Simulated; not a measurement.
# TlCl, PBE: a self-consistent calculation at fixed positions

Program: an electronic-structure code (development build), plane waves with its own PAW datasets. The cell matches entry 1011364 of the Crystallography Open Database, at 1.007 times its volume per atom.

## Input

Lengths are in Å, energies in eV and positions fractional. Keys for the starting density, mixing and convergence are left out.

```yaml
crystal:
  lattice:
    - [3.839296, 0.0, 0.0]
    - [0.0, 3.839296, 0.0]
    - [0.0, 0.0, 3.839296]
  atoms:
    - { symbol: Tl, position: [0.0, 0.0, 0.0] }
    - { symbol: Cl, position: [0.5, 0.5, 0.5] }
kpoints:
  mp_grid: { grid: [5, 5, 5], shift: [0.0, 0.0, 0.0] }
magnetization:
  spin_polarized: false
scf:
  occupations: { method: fermi_dirac, width: 0.0205 }
  lower_state_search: "off"
hamiltonian:
  pseudopotentials: { kind: paw }
  xc: pbe
basis:
  ecutwfc: 420
```

## Result

- Free energy: -12525.6008 eV per cell, -6262.8004 eV per atom (its zero depends on the PAW datasets)
- Energy extrapolated to zero smearing: -12525.6008 eV per cell
- Valence electrons: 20
- k-points at the start of the run: 10
- Spin: not polarised

Electrons near each atom are the smooth valence density's integral over a sphere (radii in Å: Tl 1.40, Cl 1.28). The spheres may overlap, only waves up to 11 Å⁻¹ are summed, and the values aren't ionic charges.

| Atom | Electrons |
|---|---|
| Tl 1 | 11.12 |
| Cl 2 | 6.16 |

Long-wave Fourier components of the smooth valence density, as its integral over the cell times exp(-iG·r), in electrons:

| h k l | d, Å | Re | Im |
|---|---|---|---|
| 0 0 1 | 3.839 | 3.87 | 0.00 |
| 0 1 0 | 3.839 | 3.87 | 0.00 |
| 1 0 0 | 3.839 | 3.87 | 0.00 |
| 0 1 1 | 2.715 | 9.19 | 0.00 |
| 0 1 -1 | 2.715 | 9.19 | 0.00 |
| 1 0 1 | 2.715 | 9.19 | 0.00 |
| 1 0 -1 | 2.715 | 9.19 | 0.00 |
| 1 1 0 | 2.715 | 9.19 | 0.00 |
| 1 -1 0 | 2.715 | 9.19 | 0.00 |
| 1 1 1 | 2.217 | 2.79 | 0.00 |
| 1 1 -1 | 2.217 | 2.79 | 0.00 |
| 1 -1 1 | 2.217 | 2.79 | 0.00 |
| 1 -1 -1 | 2.217 | 2.79 | 0.00 |
| 0 0 2 | 1.920 | 4.70 | 0.00 |

This state isn't known to be the ground state.
